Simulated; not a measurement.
# Ru4B6, r2SCANh: a self-consistent calculation at fixed positions

Program: an electronic-structure code (development build), plane waves with its own PAW datasets. The cell matches entry 1510952 of the Crystallography Open Database, at 1.028 times its volume per atom.

## Input

Lengths are in Å, energies in eV and positions fractional. Keys for the starting density, mixing and convergence are left out.

```yaml
crystal:
  lattice:
    - [1.465996, 2.539178, 0.0]
    - [-1.465996, 2.539178, 0.0]
    - [0.0, 0.0, 12.9311]
  atoms:
    - { symbol: Ru, position: [0.3333, 0.3334, 0.13985] }
    - { symbol: Ru, position: [0.6666, 0.6667, 0.63985] }
    - { symbol: Ru, position: [0.3333, 0.3334, 0.36015] }
    - { symbol: Ru, position: [0.6667, 0.6667, 0.86015] }
    - { symbol: B, position: [0.3333, 0.3334, 0.9722] }
    - { symbol: B, position: [0.6666, 0.6667, 0.4722] }
    - { symbol: B, position: [0.3333, 0.3334, 0.5278] }
    - { symbol: B, position: [0.6667, 0.6667, 0.0278] }
    - { symbol: B, position: [0.3333, 0.3334, 0.75] }
    - { symbol: B, position: [0.6666, 0.6667, 0.25] }
kpoints:
  mp_grid: { grid: [4, 4, 1], shift: [0, 0, 0] }
magnetization:
  spin_polarized: false
scf:
  occupations: { method: fermi_dirac, width: 0.0156 }
hamiltonian:
  pseudopotentials: { kind: paw }
  xc: r2scanh
basis:
  ecutwfc: 500
```

## Result

The hybrid ran on the mesh above. Its free energy and density were then corrected to a 7×7×2 mesh, by adding the change that an r2SCAN run showed between the two meshes.

- Free energy: -24503.0434 eV per cell, -2450.3043 eV per atom (its zero depends on the PAW datasets)
- Valence electrons: 82
- k-points at the start of the run: 10
- Spin: not polarised

Electrons near each atom are the smooth valence density's integral over a sphere (radii in Å: Ru 1.40, B 1.15). The spheres may overlap, only waves up to 11 Å⁻¹ are summed, and the values aren't ionic charges.

| Atom | Electrons |
|---|---|
| Ru 1 | 15.67 |
| Ru 2 | 15.67 |
| Ru 3 | 15.67 |
| Ru 4 | 15.67 |
| B 5 | 3.31 |
| B 6 | 3.31 |
| B 7 | 3.31 |
| B 8 | 3.31 |
| B 9 | 3.04 |
| B 10 | 3.04 |

Long-wave Fourier components of the smooth valence density, as its integral over the cell times exp(-iG·r), in electrons:

| h k l | d, Å | Re | Im |
|---|---|---|---|
| 0 0 2 | 6.466 | -6.10 | 0.00 |
| 0 0 4 | 3.233 | -30.7 | 0.00 |
| 0 1 0 | 2.539 | -19.2 | 0.01 |
| 1 0 0 | 2.539 | -19.1 | 0.00 |
| 1 1 0 | 2.539 | -19.1 | 0.00 |
| 0 1 1 | 2.492 | -18.9 | 0.01 |
| 0 1 -1 | 2.492 | 18.9 | -0.01 |
| 1 0 1 | 2.492 | -18.8 | 0.00 |
| 1 0 -1 | 2.492 | 18.8 | 0.00 |
| 1 1 1 | 2.492 | 18.8 | 0.00 |
| 1 1 -1 | 2.492 | -18.8 | 0.01 |
| 0 1 2 | 2.364 | 1.92 | 0.00 |
| 0 1 -2 | 2.364 | 1.92 | 0.00 |
| 1 0 2 | 2.364 | 1.91 | 0.00 |

This state isn't known to be the ground state.
